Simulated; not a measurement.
# Na2Fe2F6, r2SCAN +U: a self-consistent calculation at fixed positions

Program: an electronic-structure code (development build), plane waves with its own PAW datasets. The cell is strained, with displaced atoms. It was generated, and needn't be a real material.

## Input

Lengths are in Å, energies in eV and positions fractional. Keys for the starting density, mixing and convergence are left out.

```yaml
crystal:
  lattice:
    - [3.023326, 0.114269, -0.038811]
    - [1.325775, -5.430642, -0.001572]
    - [0.092258, 0.026059, -7.882085]
  atoms:
    - { symbol: Na, position: [0.720535, 0.504501, 0.76063], spin: 0.0 }
    - { symbol: Na, position: [0.238407, 0.505649, 0.246415], spin: 0.0 }
    - { symbol: Fe, position: [0.042789, 0.995223, 0.996982], spin: 4.0 }
    - { symbol: Fe, position: [0.052487, 0.984225, 0.478797], spin: -4.0 }
    - { symbol: F, position: [0.048048, 0.816199, 0.756153], spin: 0.0 }
    - { symbol: F, position: [0.933863, 0.188017, 0.250397], spin: 0.0 }
    - { symbol: F, position: [0.690656, 0.726079, 0.021644], spin: 0.0 }
    - { symbol: F, position: [0.411027, 0.24259, 0.566163], spin: 0.0 }
    - { symbol: F, position: [0.35376, 0.254598, 0.959792], spin: 0.0 }
    - { symbol: F, position: [0.700467, 0.737255, 0.437283], spin: 0.0 }
kpoints:
  mp_grid: { grid: [6, 4, 3], shift: [0.0, 0.5, 0.5] }
magnetization:
  spin_polarized: true
scf:
  occupations: { method: fermi_dirac }
hamiltonian:
  pseudopotentials: { kind: paw }
  xc: r2scan
  hubbard:
    projectors: all-electron-ortho-atomic
    sites: [{ species: Fe, l: d, u_eff: 3.07 }]
basis:
  ecutwfc: 500
```

## Result

- Free energy: -16814.3616 eV per cell, -1681.4362 eV per atom (its zero depends on the PAW datasets)
- Energy extrapolated to zero smearing: -16814.3616 eV per cell
- Valence electrons: 92
- k-points at the start of the run: 36
- Spin: collinear
- Total spin moment of the cell: about 0.0 μB

Electrons near each atom are the smooth valence density's integral over a sphere (radii in Å: Na 1.40, Fe 1.40, F 0.96). The spheres may overlap, only waves up to 11 Å⁻¹ are summed, and the values aren't ionic charges. The spin moments are the program's own, from other spheres that don't overlap.

| Atom | Electrons | Spin moment, μB |
|---|---|---|
| Na 1 | 8.32 | 0.00 |
| Na 2 | 8.30 | 0.00 |
| Fe 3 | 15.27 | 3.36 |
| Fe 4 | 15.14 | -3.40 |
| F 5 | 6.74 | 0.01 |
| F 6 | 6.74 | -0.01 |
| F 7 | 6.74 | 0.05 |
| F 8 | 6.72 | -0.05 |
| F 9 | 6.76 | 0.07 |
| F 10 | 6.76 | -0.06 |

Long-wave Fourier components of the smooth valence density, as its integral over the cell times exp(-iG·r), in electrons:

| h k l | d, Å | Re | Im |
|---|---|---|---|
| 0 0 1 | 7.880 | 1.96 | -0.73 |
| 0 1 0 | 5.477 | 15.8 | 2.12 |
| 0 1 -1 | 4.508 | 2.81 | 0.36 |
| 0 1 1 | 4.486 | -5.48 | -1.48 |
| 0 0 2 | 3.940 | 17.8 | 6.09 |
| 0 1 -2 | 3.206 | 35.4 | -1.02 |
| 0 1 2 | 3.191 | 26.0 | 4.37 |
| 1 0 0 | 2.963 | 19.2 | -3.04 |
| 1 1 0 | 2.857 | 12.7 | -1.64 |
| 1 0 1 | 2.797 | -3.71 | -4.85 |
| 1 0 -1 | 2.751 | 5.67 | 3.86 |
| 0 2 0 | 2.738 | 6.13 | -0.42 |
| 1 1 1 | 2.705 | 0.22 | -1.75 |
| 1 1 -1 | 2.667 | -2.20 | -1.70 |

This state isn't known to be the ground state.
